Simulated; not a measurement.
# Ce2WSn, PBE: a self-consistent calculation at fixed positions

Program: an electronic-structure code (development build), plane waves with its own PAW datasets. The cell is a known structure type with other elements put in, then strained and with its atoms displaced. It was generated, and needn't be a real material.

## Input

Lengths are in Å, energies in eV and positions fractional. Keys for the starting density, mixing and convergence are left out.

```yaml
crystal:
  lattice:
    - [0.061472, 3.722955, 3.734041]
    - [3.775771, 0.032824, 3.762689]
    - [3.757895, 3.733727, 0.0507]
  atoms:
    - { symbol: Ce, position: [0.278851, 0.286146, 0.175098] }
    - { symbol: Ce, position: [0.753122, 0.665342, 0.763047] }
    - { symbol: W, position: [0.05696, 0.988669, 0.880191] }
    - { symbol: Sn, position: [0.507055, 0.513034, 0.453782] }
kpoints:
  mp_grid: { grid: [4, 4, 4], shift: [0.5, 0.5, 0.0] }
magnetization:
  spin_polarized: false
scf:
  occupations: { method: fermi_dirac }
  lower_state_search: "off"
hamiltonian:
  pseudopotentials: { kind: paw }
  xc: pbe
basis:
  ecutwfc: 420
```

## Result

- Free energy: -29559.0846 eV per cell, -7389.7712 eV per atom (its zero depends on the PAW datasets)
- Energy extrapolated to zero smearing: -29558.9507 eV per cell
- Valence electrons: 52
- k-points at the start of the run: 32
- Spin: not polarised

Electrons near each atom are the smooth valence density's integral over a sphere (radii in Å: Ce 1.40, W 1.40, Sn 1.40). The spheres may overlap, only waves up to 11 Å⁻¹ are summed, and the values aren't ionic charges.

| Atom | Electrons |
|---|---|
| Ce 1 | 9.47 |
| Ce 2 | 9.51 |
| W 3 | 12.27 |
| Sn 4 | 12.37 |

Long-wave Fourier components of the smooth valence density, as its integral over the cell times exp(-iG·r), in electrons:

| h k l | d, Å | Re | Im |
|---|---|---|---|
| 1 1 1 | 4.355 | 1.33 | 3.51 |
| 0 1 0 | 4.304 | -5.80 | 0.73 |
| 0 0 1 | 4.277 | 1.21 | 4.67 |
| 1 0 0 | 4.261 | -2.22 | -2.94 |
| 0 1 1 | 3.735 | 3.86 | 4.50 |
| 1 1 0 | 3.722 | 7.12 | -4.42 |
| 1 0 1 | 3.712 | 5.54 | 4.72 |
| 1 2 1 | 2.665 | 18.3 | 6.16 |
| 1 1 2 | 2.648 | 15.0 | 12.1 |
| 2 1 1 | 2.636 | 20.0 | 2.50 |
| 0 1 -1 | 2.621 | 16.9 | -6.65 |
| 1 -1 0 | 2.618 | 19.1 | -3.92 |
| 1 0 -1 | 2.609 | 15.6 | -9.67 |
| 1 2 2 | 2.272 | -5.47 | 1.74 |

This state isn't known to be the ground state.
